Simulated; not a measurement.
# Pd4Pb2Hf2S8, PBE: a self-consistent calculation at fixed positions

Program: an electronic-structure code (development build), plane waves with its own PAW datasets. The cell is a known structure type with other elements put in, then strained and with its atoms displaced. It was generated, and needn't be a real material.

## Input

Lengths are in Å, energies in eV and positions fractional. Keys for the starting density, mixing and convergence are left out.

```yaml
crystal:
  lattice:
    - [-0.054951, 7.705009, -0.040032]
    - [7.371552, -3.904177, 0.039312]
    - [2.086352, 0.016039, -6.015398]
  atoms:
    - { symbol: Pd, position: [0.626636, 0.514569, 0.761511] }
    - { symbol: Pd, position: [0.139022, 0.51542, 0.726658] }
    - { symbol: Pd, position: [0.369955, 0.505529, 0.223168] }
    - { symbol: Pd, position: [0.871016, 0.503767, 0.291968] }
    - { symbol: Pb, position: [0.609373, 0.007732, 0.762892] }
    - { symbol: Pb, position: [0.381903, 0.996245, 0.269015] }
    - { symbol: Hf, position: [0.112783, 0.989639, 0.732517] }
    - { symbol: Hf, position: [0.881983, 0.002136, 0.249627] }
    - { symbol: S, position: [0.203071, 0.193179, 0.020707] }
    - { symbol: S, position: [0.995399, 0.806174, 0.514823] }
    - { symbol: S, position: [0.802814, 0.788222, 0.983843] }
    - { symbol: S, position: [0.991417, 0.188454, 0.473181] }
    - { symbol: S, position: [0.432858, 0.224423, 0.530272] }
    - { symbol: S, position: [0.232792, 0.787652, 0.951954] }
    - { symbol: S, position: [0.586503, 0.799663, 0.461545] }
    - { symbol: S, position: [0.763977, 0.209422, 0.041176] }
kpoints:
  mp_grid: { grid: [3, 3, 3], shift: [0.0, 0.5, 0.0] }
magnetization:
  spin_polarized: false
scf:
  occupations: { method: fermi_dirac }
  lower_state_search: "off"
hamiltonian:
  pseudopotentials: { kind: paw }
  xc: pbe
basis:
  ecutwfc: 420
```

## Result

- Free energy: -90365.9002 eV per cell, -5647.8688 eV per atom (its zero depends on the PAW datasets)
- Energy extrapolated to zero smearing: -90365.6329 eV per cell
- Valence electrons: 200
- k-points at the start of the run: 14
- Spin: not polarised

Electrons near each atom are the smooth valence density's integral over a sphere (radii in Å: Pd 1.40, Pb 1.40, Hf 1.40, S 1.32). The spheres may overlap, only waves up to 11 Å⁻¹ are summed, and the values aren't ionic charges.

| Atom | Electrons |
|---|---|
| Pd 1 | 16.87 |
| Pd 2 | 16.84 |
| Pd 3 | 16.84 |
| Pd 4 | 16.84 |
| Pb 5 | 11.98 |
| Pb 6 | 11.97 |
| Hf 7 | 24.46 |
| Hf 8 | 24.59 |
| S 9 | 5.39 |
| S 10 | 5.61 |
| S 11 | 5.40 |
| S 12 | 5.52 |
| S 13 | 5.38 |
| S 14 | 5.37 |
| S 15 | 5.50 |
| S 16 | 5.38 |

Long-wave Fourier components of the smooth valence density, as its integral over the cell times exp(-iG·r), in electrons:

| h k l | d, Å | Re | Im |
|---|---|---|---|
| 0 1 0 | 6.944 | 17.5 | 5.04 |
| 1 -1 0 | 6.785 | 22.6 | -0.63 |
| 1 0 0 | 6.690 | 21.6 | 0.08 |
| 0 0 1 | 6.021 | -5.72 | -0.10 |
| 0 1 1 | 5.525 | -6.62 | -1.15 |
| 1 0 1 | 4.896 | 12.1 | -1.05 |
| 1 -1 -1 | 4.881 | -19.4 | 5.46 |
| 1 -1 1 | 4.202 | 20.4 | 4.13 |
| 1 0 -1 | 4.147 | -22.6 | 0.90 |
| 1 -2 0 | 3.998 | 12.6 | -2.37 |
| 0 1 -1 | 3.956 | 4.22 | 0.74 |
| 1 1 0 | 3.939 | 17.6 | 2.51 |
| 1 -2 -1 | 3.856 | -28.7 | 1.86 |
| 2 -1 0 | 3.852 | 5.68 | 0.38 |

This state isn't known to be the ground state.
